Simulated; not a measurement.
# Bi, r2SCAN: a self-consistent calculation at fixed positions

Program: an electronic-structure code (development build), plane waves with its own PAW datasets. The system is an isolated atom, molecule or cluster in a periodic box.

## Input

Lengths are in Å, energies in eV and positions fractional. Keys for the starting density, mixing and convergence are left out.

```yaml
crystal:
  lattice:
    - [10.664379, 0.0, 0.0]
    - [0.0, 10.739356, 0.0]
    - [0.0, 0.0, 8.804405]
  atoms:
    - { symbol: Bi, position: [0.930164, 0.561417, 0.170658] }
kpoints:
  mp_grid: { grid: [1, 1, 1], shift: [0.0, 0.0, 0.0] }
magnetization:
  spin_polarized: false
scf:
  occupations: { method: fermi_dirac }
  lower_state_search: "off"
hamiltonian:
  pseudopotentials: { kind: paw }
  xc: r2scan
basis:
  ecutwfc: 500
```

## Result

- Free energy: -12407.1862 eV per cell, -12407.1862 eV per atom (its zero depends on the PAW datasets)
- Energy extrapolated to zero smearing: -12406.9782 eV per cell
- Valence electrons: 15
- k-points at the start of the run: 1
- Spin: not polarised

Electrons near each atom are the smooth valence density's integral over a sphere (radii in Å: Bi 1.40). The spheres may overlap, only waves up to 11 Å⁻¹ are summed, and the values aren't ionic charges.

| Atom | Electrons |
|---|---|
| Bi 1 | 12.64 |

Long-wave Fourier components of the smooth valence density, as its integral over the cell times exp(-iG·r), in electrons:

| h k l | d, Å | Re | Im |
|---|---|---|---|
| 0 1 0 | 10.739 | -13.1 | 5.30 |
| 1 0 0 | 10.664 | 12.7 | 5.98 |
| 0 0 1 | 8.804 | 6.54 | -12.0 |
| 1 1 0 | 7.567 | -13.2 | -0.70 |
| 1 -1 0 | 7.567 | -9.00 | -9.74 |
| 0 1 1 | 6.809 | -1.45 | 12.8 |
| 0 1 -1 | 6.809 | -9.99 | -8.18 |
| 1 0 1 | 6.790 | 10.4 | -7.64 |
| 1 0 -1 | 6.790 | 0.77 | 12.9 |
| 1 1 1 | 5.739 | -6.39 | 10.4 |
| 1 1 -1 | 5.739 | -5.26 | -11.0 |
| 1 -1 1 | 5.739 | -11.8 | 2.99 |
| 1 -1 -1 | 5.739 | 3.91 | -11.6 |
| 0 2 0 | 5.370 | 8.50 | -8.28 |

This state isn't known to be the ground state.
